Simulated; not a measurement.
# Sn4Sr2Ag2, a composed functional: a self-consistent calculation at fixed positions

Program: an electronic-structure code (development build), plane waves with its own PAW datasets. The cell is a known structure type with other elements put in, then strained and with its atoms displaced. It was generated, and needn't be a real material.

## Input

Lengths are in Å, energies in eV and positions fractional. Keys for the starting density, mixing and convergence are left out.

```yaml
crystal:
  lattice:
    - [4.76778, 0.006807, -0.005578]
    - [2.36933, -10.054, 0.033267]
    - [0.005517, 0.016672, -4.73517]
  atoms:
    - { symbol: Sn, position: [0.036046, 0.915482, 0.745214] }
    - { symbol: Sn, position: [0.958724, 0.084471, 0.253311] }
    - { symbol: Sr, position: [0.389598, 0.220978, 0.724241] }
    - { symbol: Sr, position: [0.633695, 0.776585, 0.249839] }
    - { symbol: Sn, position: [0.760969, 0.506559, 0.772027] }
    - { symbol: Sn, position: [0.239018, 0.503053, 0.24574] }
    - { symbol: Ag, position: [0.17753, 0.659705, 0.756154] }
    - { symbol: Ag, position: [0.847108, 0.329887, 0.256467] }
kpoints:
  mp_grid: { grid: [4, 2, 4], shift: [0.0, 0.0, 0.0] }
magnetization:
  spin_polarized: false
scf:
  occupations: { method: fermi_dirac }
  lower_state_search: "off"
hamiltonian:
  pseudopotentials: { kind: paw }
  xc: { exchange: r2scan, correlation: pbe }
basis:
  ecutwfc: 500
```

## Result

- Free energy: -46472.7705 eV per cell, -5809.0963 eV per atom (its zero depends on the PAW datasets)
- Energy extrapolated to zero smearing: -46472.7342 eV per cell
- Valence electrons: 114
- k-points at the start of the run: 20
- Spin: not polarised

Electrons near each atom are the smooth valence density's integral over a sphere (radii in Å: Sn 1.40, Sr 1.40, Ag 1.40). The spheres may overlap, only waves up to 11 Å⁻¹ are summed, and the values aren't ionic charges.

| Atom | Electrons |
|---|---|
| Sn 1 | 12.28 |
| Sn 2 | 12.32 |
| Sr 3 | 7.97 |
| Sr 4 | 7.97 |
| Sn 5 | 12.22 |
| Sn 6 | 12.23 |
| Ag 7 | 18.22 |
| Ag 8 | 18.20 |

Long-wave Fourier components of the smooth valence density, as its integral over the cell times exp(-iG·r), in electrons:

| h k l | d, Å | Re | Im |
|---|---|---|---|
| 0 1 0 | 10.057 | -19.0 | 0.22 |
| 0 2 0 | 5.029 | 4.37 | -2.57 |
| 0 0 1 | 4.735 | 0.10 | -0.20 |
| 1 0 0 | 4.642 | 28.9 | -0.17 |
| 1 1 0 | 4.636 | 23.4 | 0.43 |
| 0 1 -1 | 4.296 | 22.5 | 2.79 |
| 0 1 1 | 4.272 | -27.2 | 1.41 |
| 1 -1 0 | 3.891 | -9.79 | 2.91 |
| 1 2 0 | 3.880 | -9.09 | 0.16 |
| 0 2 -1 | 3.460 | -10.1 | -2.45 |
| 0 2 1 | 3.435 | 14.3 | 0.75 |
| 0 3 0 | 3.352 | 4.04 | 4.16 |
| 1 0 1 | 3.321 | 17.0 | -1.59 |
| 1 1 1 | 3.314 | -16.9 | 0.29 |

This state isn't known to be the ground state.
